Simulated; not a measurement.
# Eu2As2O8, PBE: a self-consistent calculation at fixed positions

Program: an electronic-structure code (development build), plane waves with its own PAW datasets. The cell is a slab in vacuum. It was generated, and needn't be a real material.

## Input

Lengths are in Å, energies in eV and positions fractional. Keys for the starting density, mixing and convergence are left out.

```yaml
crystal:
  lattice:
    - [6.046038, 0.0, 0.0]
    - [-2.482881, -5.423363, 0.0]
    - [0.0, 0.0, 16.790557]
  atoms:
    - { symbol: Eu, position: [0.794327, 0.553356, 0.182606] }
    - { symbol: Eu, position: [0.857813, 0.089728, 0.024207] }
    - { symbol: As, position: [0.375204, 0.617716, 0.030027] }
    - { symbol: As, position: [0.335455, 0.086168, 0.175209] }
    - { symbol: O, position: [0.739788, 0.813964, 0.268482] }
    - { symbol: O, position: [0.251492, 0.835312, 0.231803] }
    - { symbol: O, position: [0.083663, 0.516864, 0.078187] }
    - { symbol: O, position: [0.080612, 0.979801, 0.125252] }
    - { symbol: O, position: [0.443503, 0.348179, 0.218765] }
    - { symbol: O, position: [0.587504, 0.644452, 0.088846] }
    - { symbol: O, position: [0.609209, 0.179908, 0.126315] }
    - { symbol: O, position: [0.93424, 0.349969, 0.272777] }
kpoints:
  mp_grid: { grid: [4, 4, 1], shift: [0.0, 0.0, 0.0] }
magnetization:
  spin_polarized: false
scf:
  occupations: { method: fermi_dirac }
  lower_state_search: "off"
hamiltonian:
  pseudopotentials: { kind: paw }
  xc: pbe
basis:
  ecutwfc: 420
```

## Result

- Free energy: -31763.7339 eV per cell, -2646.9778 eV per atom (its zero depends on the PAW datasets)
- Energy extrapolated to zero smearing: -31762.9617 eV per cell
- Valence electrons: 112
- k-points at the start of the run: 10
- Spin: not polarised

Electrons near each atom are the smooth valence density's integral over a sphere (radii in Å: Eu 1.40, As 1.40, O 0.95). The spheres may overlap, only waves up to 11 Å⁻¹ are summed, and the values aren't ionic charges.

| Atom | Electrons |
|---|---|
| Eu 1 | 14.97 |
| Eu 2 | 14.68 |
| As 3 | 15.46 |
| As 4 | 17.42 |
| O 5 | 5.24 |
| O 6 | 5.66 |
| O 7 | 5.63 |
| O 8 | 5.83 |
| O 9 | 5.90 |
| O 10 | 5.90 |
| O 11 | 5.78 |
| O 12 | 5.22 |

Long-wave Fourier components of the smooth valence density, as its integral over the cell times exp(-iG·r), in electrons:

| h k l | d, Å | Re | Im |
|---|---|---|---|
| 0 0 1 | 16.791 | 63.0 | -71.8 |
| 0 0 2 | 8.395 | -7.46 | -54.9 |
| 0 0 3 | 5.597 | -11.1 | -5.88 |
| 1 0 0 | 5.497 | -3.33 | 4.76 |
| 0 1 0 | 5.423 | -2.59 | 0.95 |
| 1 0 1 | 5.224 | 0.11 | 3.51 |
| 1 0 -1 | 5.224 | -6.19 | -2.61 |
| 0 1 1 | 5.161 | -1.52 | 3.30 |
| 0 1 -1 | 5.161 | 0.05 | -0.95 |
| 1 -1 0 | 5.053 | 2.34 | -1.91 |
| 1 -1 1 | 4.839 | -18.6 | 11.3 |
| 1 -1 -1 | 4.839 | 23.2 | 13.1 |
| 1 0 2 | 4.599 | -0.04 | 4.75 |
| 1 0 -2 | 4.599 | 3.71 | -7.02 |

This state isn't known to be the ground state.
